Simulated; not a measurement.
# BiCm, PBE: a self-consistent calculation at fixed positions

Program: an electronic-structure code (development build), plane waves with its own PAW datasets. The cell is disordered. It was generated, and needn't be a real material.

## Input

Lengths are in Å, energies in eV and positions fractional. Keys for the starting density, mixing and convergence are left out.

```yaml
crystal:
  lattice:
    - [4.060357, 0.009862, 0.45427]
    - [0.335808, 3.701961, -0.476829]
    - [-0.045031, 0.274628, 4.516365]
  atoms:
    - { symbol: Bi, position: [0.869186, 0.57679, 0.845828] }
    - { symbol: Cm, position: [0.28214, 0.038716, 0.305946] }
kpoints:
  mp_grid: { grid: [5, 5, 4], shift: [0.5, 0.5, 0.5] }
magnetization:
  spin_polarized: false
scf:
  occupations: { method: fermi_dirac }
  lower_state_search: "off"
hamiltonian:
  pseudopotentials: { kind: paw }
  xc: pbe
basis:
  ecutwfc: 420
```

## Result

- Free energy: -28587.1668 eV per cell, -14293.5834 eV per atom (its zero depends on the PAW datasets)
- Energy extrapolated to zero smearing: -28586.7897 eV per cell
- Valence electrons: 33
- k-points at the start of the run: 50
- Spin: not polarised

Electrons near each atom are the smooth valence density's integral over a sphere (radii in Å: Bi 1.40, Cm 1.40). The spheres may overlap, only waves up to 11 Å⁻¹ are summed, and the values aren't ionic charges.

| Atom | Electrons |
|---|---|
| Bi 1 | 12.88 |
| Cm 2 | 15.44 |

Long-wave Fourier components of the smooth valence density, as its integral over the cell times exp(-iG·r), in electrons:

| h k l | d, Å | Re | Im |
|---|---|---|---|
| 0 0 1 | 4.489 | 1.74 | -3.27 |
| 1 0 0 | 4.050 | 4.59 | -4.55 |
| 0 1 0 | 3.725 | 2.65 | 1.74 |
| 1 0 1 | 3.181 | -10.6 | 13.6 |
| 0 1 -1 | 2.981 | -1.97 | 17.3 |
| 1 1 0 | 2.866 | -11.0 | -10.8 |
| 1 0 -1 | 2.859 | 16.4 | 0.29 |
| 0 1 1 | 2.765 | -11.2 | -10.7 |
| 1 -1 0 | 2.633 | -1.41 | -14.8 |
| 1 1 1 | 2.434 | -6.87 | -0.33 |
| 1 -1 1 | 2.404 | -3.32 | -2.19 |
| 1 1 -1 | 2.397 | 2.69 | 2.76 |
| 0 0 2 | 2.244 | -7.06 | 9.25 |
| 1 -1 -1 | 2.158 | 1.29 | 0.84 |

This state isn't known to be the ground state.
